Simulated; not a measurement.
# Ta5As4, a composed functional: a self-consistent calculation at fixed positions

Program: an electronic-structure code (development build), plane waves with its own PAW datasets. The cell is a slab in vacuum. It was generated, and needn't be a real material.

## Input

Lengths are in Å, energies in eV and positions fractional. Keys for the starting density, mixing and convergence are left out.

```yaml
crystal:
  lattice:
    - [9.000883, 0.0, 0.0]
    - [-1.342793, 6.73274, 0.0]
    - [0.0, 0.0, 18.68596506]
  atoms:
    - { symbol: Ta, position: [0.041819, 0.982673, 0.46192423] }
    - { symbol: As, position: [0.934205, 0.284916, 0.52848708] }
    - { symbol: As, position: [0.788003, 0.720323, 0.51648546] }
    - { symbol: As, position: [0.37171, 0.62484, 0.52114171] }
    - { symbol: As, position: [0.508475, 0.140153, 0.54511314] }
    - { symbol: Ta, position: [0.072674, 0.605532, 0.52313938] }
    - { symbol: Ta, position: [0.378048, 0.919645, 0.45488686] }
    - { symbol: Ta, position: [0.229395, 0.269644, 0.52780996] }
    - { symbol: Ta, position: [0.715692, 0.020817, 0.46497061] }
kpoints:
  mp_grid: { grid: [2, 3, 1], shift: [0.0, 0.5, 0.0] }
magnetization:
  spin_polarized: false
scf:
  occupations: { method: fermi_dirac }
  lower_state_search: "off"
hamiltonian:
  pseudopotentials: { kind: paw }
  xc: { exchange: slater, correlation: pbe }
efield:
  axis: 3
  dipole_correction: true
  amplitude: 0.285
basis:
  ecutwfc: 420
```

## Result

- Free energy: -66917.7925 eV per cell, -7435.3103 eV per atom (its zero depends on the PAW datasets)
- Energy extrapolated to zero smearing: -66917.5751 eV per cell
- Valence electrons: 125
- k-points at the start of the run: 4
- Spin: not polarised

Electrons near each atom are the smooth valence density's integral over a sphere (radii in Å: Ta 1.40, As 1.40). The spheres may overlap, only waves up to 11 Å⁻¹ are summed, and the values aren't ionic charges.

| Atom | Electrons |
|---|---|
| Ta 1 | 11.08 |
| As 2 | 14.33 |
| As 3 | 13.98 |
| As 4 | 14.26 |
| As 5 | 14.09 |
| Ta 6 | 11.13 |
| Ta 7 | 11.18 |
| Ta 8 | 11.09 |
| Ta 9 | 11.04 |

Long-wave Fourier components of the smooth valence density, as its integral over the cell times exp(-iG·r), in electrons:

| h k l | d, Å | Re | Im |
|---|---|---|---|
| 0 0 1 | 18.686 | -120 | 4.89 |
| 0 0 2 | 9.343 | 107 | -9.74 |
| 1 0 0 | 8.827 | 4.84 | -6.61 |
| 1 0 1 | 7.981 | -4.17 | 5.55 |
| 1 0 -1 | 7.981 | -5.95 | 6.84 |
| 0 1 0 | 6.733 | 15.0 | 0.18 |
| 1 0 2 | 6.416 | 3.98 | -3.89 |
| 1 0 -2 | 6.416 | 7.35 | -6.19 |
| 0 1 1 | 6.334 | -8.77 | -9.04 |
| 0 1 -1 | 6.334 | -18.7 | 7.98 |
| 0 0 3 | 6.229 | -89.1 | 14.3 |
| 1 -1 0 | 5.943 | -8.97 | 12.7 |
| 1 -1 1 | 5.663 | 8.24 | -13.8 |
| 1 -1 -1 | 5.663 | 8.32 | -11.4 |

This state isn't known to be the ground state.
